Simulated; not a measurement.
# K2O2As2, a composed functional: a self-consistent calculation at fixed positions

Program: an electronic-structure code (development build), plane waves with its own PAW datasets. The cell is a known structure type with other elements put in, at an estimated volume. It was generated, and needn't be a real material.

## Input

Lengths are in Å, energies in eV and positions fractional. Keys for the starting density, mixing and convergence are left out.

```yaml
crystal:
  lattice:
    - [4.085853, 0.0, 0.0]
    - [-2.042927, 3.538455, 0.0]
    - [0.0, 0.0, 9.885254]
  atoms:
    - { symbol: K, position: [0.0, 0.0, 0.0] }
    - { symbol: K, position: [0.0, 0.0, 0.5] }
    - { symbol: O, position: [0.3333, 0.6667, 0.75] }
    - { symbol: O, position: [0.6666, 0.3333, 0.25] }
    - { symbol: As, position: [0.3333, 0.6667, 0.25] }
    - { symbol: As, position: [0.6666, 0.3333, 0.75] }
kpoints:
  mp_grid: { grid: [4, 4, 1], shift: [0, 0, 0] }
magnetization:
  spin_polarized: false
scf:
  occupations: { method: fermi_dirac }
hamiltonian:
  pseudopotentials: { kind: paw }
  xc: { exchange: pbe, correlation: pbe, exx: { coeff: 0.309 } }
total_charge: -1
basis:
  ecutwfc: 420
```

## Result

The hybrid ran on the mesh above. Its free energy and density were then corrected to a 5×5×2 mesh, by adding the change that a PBE run showed between the two meshes.

- Free energy: -13917.2604 eV per cell, -2319.5434 eV per atom (its zero depends on the PAW datasets)
- Valence electrons: 61
- k-points at the start of the run: 7
- Spin: not polarised

Electrons near each atom are the smooth valence density's integral over a sphere (radii in Å: K 1.40, O 0.95, As 1.40). The spheres may overlap, only waves up to 11 Å⁻¹ are summed, and the values aren't ionic charges.

| Atom | Electrons |
|---|---|
| K 1 | 7.87 |
| K 2 | 7.87 |
| O 3 | 5.48 |
| O 4 | 5.48 |
| As 5 | 13.75 |
| As 6 | 13.75 |

Long-wave Fourier components of the smooth valence density, as its integral over the cell times exp(-iG·r), in electrons:

| h k l | d, Å | Re | Im |
|---|---|---|---|
| 0 0 2 | 4.943 | -22.4 | 0.00 |
| 0 1 0 | 3.538 | -4.73 | 0.00 |
| 1 0 0 | 3.538 | -4.74 | -0.01 |
| 1 -1 0 | 3.538 | -4.74 | -0.01 |
| 0 1 1 | 3.332 | 10.3 | 0.00 |
| 0 1 -1 | 3.332 | -10.3 | 0.00 |
| 1 0 1 | 3.332 | -10.3 | 0.00 |
| 1 0 -1 | 3.332 | 10.3 | 0.00 |
| 1 -1 1 | 3.332 | 10.3 | 0.00 |
| 1 -1 -1 | 3.332 | -10.3 | 0.00 |
| 0 1 2 | 2.877 | 23.8 | 0.00 |
| 0 1 -2 | 2.877 | 23.8 | 0.00 |
| 1 0 2 | 2.877 | 23.8 | 0.00 |
| 1 0 -2 | 2.877 | 23.8 | 0.00 |

This state isn't known to be the ground state.
